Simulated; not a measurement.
# Se2PdO6, PBE with spin-orbit coupling: a self-consistent calculation at fixed positions

Program: an electronic-structure code (development build), plane waves with its own PAW datasets. The cell is a crystal's, with a point defect. It was generated, and needn't be a real material.

## Input

Lengths are in Å, energies in eV and positions fractional. Keys for the starting density, mixing and convergence are left out.

```yaml
crystal:
  lattice:
    - [3.883335, -0.03358, 0.000404]
    - [-0.055416, 6.490676, 0.003951]
    - [-0.680392, 0.009624, 6.086995]
  atoms:
    - { symbol: Se, position: [0.568876, 0.252694, 0.319618] }
    - { symbol: Se, position: [0.424969, 0.752218, 0.660399] }
    - { symbol: Pd, position: [0.963458, 0.500639, 0.041238] }
    - { symbol: O, position: [0.339456, 0.039429, 0.283167] }
    - { symbol: O, position: [0.645246, 0.581431, 0.712417] }
    - { symbol: O, position: [0.730211, 0.932085, 0.68239] }
    - { symbol: O, position: [0.271928, 0.487778, 0.282002] }
    - { symbol: O, position: [0.670857, 0.232464, 0.040468] }
    - { symbol: O, position: [0.366831, 0.77209, 0.920777] }
kpoints:
  mp_grid: { grid: [5, 3, 3], shift: [0.5, 0.5, 0.5] }
magnetization:
  noncollinear: true
  spin_orbit: true
scf:
  occupations: { method: fermi_dirac }
hamiltonian:
  pseudopotentials: { kind: paw_fr }
  xc: pbe
basis:
  ecutwfc: 420
```

## Result

- Free energy: -21301.7936 eV per cell, -2366.8660 eV per atom (its zero depends on the PAW datasets)
- Energy extrapolated to zero smearing: -21301.6270 eV per cell
- Valence electrons: 86
- k-points at the start of the run: 23
- Spin: spinor wavefunctions, with every site's spin moment under 0.01 μB

Electrons near each atom are the smooth valence density's integral over a sphere (radii in Å: Se 1.40, Pd 1.40, O 0.95). The spheres may overlap, only waves up to 11 Å⁻¹ are summed, and the values aren't ionic charges.

| Atom | Electrons |
|---|---|
| Se 1 | 16.19 |
| Se 2 | 18.56 |
| Pd 3 | 17.38 |
| O 4 | 5.67 |
| O 5 | 6.19 |
| O 6 | 5.67 |
| O 7 | 5.65 |
| O 8 | 5.55 |
| O 9 | 5.68 |

Long-wave Fourier components of the smooth valence density, as its integral over the cell times exp(-iG·r), in electrons:

| h k l | d, Å | Re | Im |
|---|---|---|---|
| 0 1 0 | 6.490 | -14.5 | 3.39 |
| 0 0 1 | 6.087 | 6.32 | -3.99 |
| 0 1 1 | 4.442 | -45.8 | 1.24 |
| 0 1 -1 | 4.437 | 18.8 | -7.25 |
| 1 0 0 | 3.859 | -21.4 | 3.12 |
| 1 0 -1 | 3.436 | 22.6 | 6.93 |
| 1 -1 0 | 3.342 | -24.8 | 0.38 |
| 1 1 0 | 3.292 | -0.05 | -2.92 |
| 0 2 0 | 3.245 | -4.80 | -1.06 |
| 1 0 1 | 3.107 | 13.1 | -0.24 |
| 1 -1 -1 | 3.057 | 6.42 | -11.8 |
| 0 0 2 | 3.043 | -10.0 | -7.54 |
| 1 1 -1 | 3.017 | -28.5 | -7.35 |
| 0 2 1 | 2.865 | 8.34 | -6.66 |

A later search on this cell and these settings reached a state 10 meV per atom lower, so the state above isn't the ground state.
